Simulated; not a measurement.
# Ir4Sn4, PBE0: a self-consistent calculation at fixed positions

Program: an electronic-structure code (development build), plane waves with its own PAW datasets. The cell is a known structure type with other elements put in, then strained and with its atoms displaced. It was generated, and needn't be a real material.

## Input

Lengths are in Å, energies in eV and positions fractional. Keys for the starting density, mixing and convergence are left out.

```yaml
crystal:
  lattice:
    - [7.156185, -0.006667, -0.054485]
    - [-0.005864, 6.212696, 0.0195]
    - [-0.027326, 0.011118, 3.601068]
  atoms:
    - { symbol: Ir, position: [0.202127, 0.004378, 0.243267] }
    - { symbol: Ir, position: [0.798516, 0.994227, 0.716882] }
    - { symbol: Ir, position: [0.692132, 0.492366, 0.713188] }
    - { symbol: Ir, position: [0.300059, 0.478527, 0.256916] }
    - { symbol: Sn, position: [0.561842, 0.17664, 0.309291] }
    - { symbol: Sn, position: [0.436762, 0.795231, 0.749659] }
    - { symbol: Sn, position: [0.076259, 0.319981, 0.776252] }
    - { symbol: Sn, position: [0.942469, 0.692735, 0.195983] }
kpoints:
  mp_grid: { grid: [2, 2, 3], shift: [0, 0, 0] }
magnetization:
  spin_polarized: false
scf:
  occupations: { method: methfessel_paxton, width: 0.0713 }
hamiltonian:
  pseudopotentials: { kind: paw }
  xc: pbe0
basis:
  ecutwfc: 420
```

## Result

The hybrid ran on the mesh above. Its free energy and density were then corrected to a 3×3×5 mesh, by adding the change that a PBE run showed between the two meshes.

- Free energy: -71847.9062 eV per cell, -8980.9883 eV per atom (its zero depends on the PAW datasets)
- Valence electrons: 124
- k-points at the start of the run: 8
- Spin: not polarised

Electrons near each atom are the smooth valence density's integral over a sphere (radii in Å: Ir 1.40, Sn 1.40). The spheres may overlap, only waves up to 11 Å⁻¹ are summed, and the values aren't ionic charges.

| Atom | Electrons |
|---|---|
| Ir 1 | 15.90 |
| Ir 2 | 15.91 |
| Ir 3 | 15.87 |
| Ir 4 | 16.00 |
| Sn 5 | 12.45 |
| Sn 6 | 12.32 |
| Sn 7 | 12.40 |
| Sn 8 | 12.31 |

Long-wave Fourier components of the smooth valence density, as its integral over the cell times exp(-iG·r), in electrons:

| h k l | d, Å | Re | Im |
|---|---|---|---|
| 1 0 0 | 7.156 | -1.37 | -1.71 |
| 0 1 0 | 6.213 | -0.49 | -1.47 |
| 1 -1 0 | 4.695 | 4.49 | 0.54 |
| 1 1 0 | 4.687 | -0.25 | 2.52 |
| 0 0 1 | 3.601 | -3.90 | 0.50 |
| 2 0 0 | 3.578 | -11.8 | -2.18 |
| 1 0 -1 | 3.236 | 34.3 | -4.24 |
| 1 0 1 | 3.197 | -19.2 | -6.22 |
| 0 1 1 | 3.124 | -3.56 | 2.29 |
| 0 1 -1 | 3.107 | -0.08 | 6.04 |
| 0 2 0 | 3.106 | 17.1 | 2.75 |
| 2 -1 0 | 3.103 | 21.1 | -2.27 |
| 2 1 0 | 3.098 | -23.0 | 4.16 |
| 1 -1 -1 | 2.878 | 27.2 | 0.36 |

This state isn't known to be the ground state.
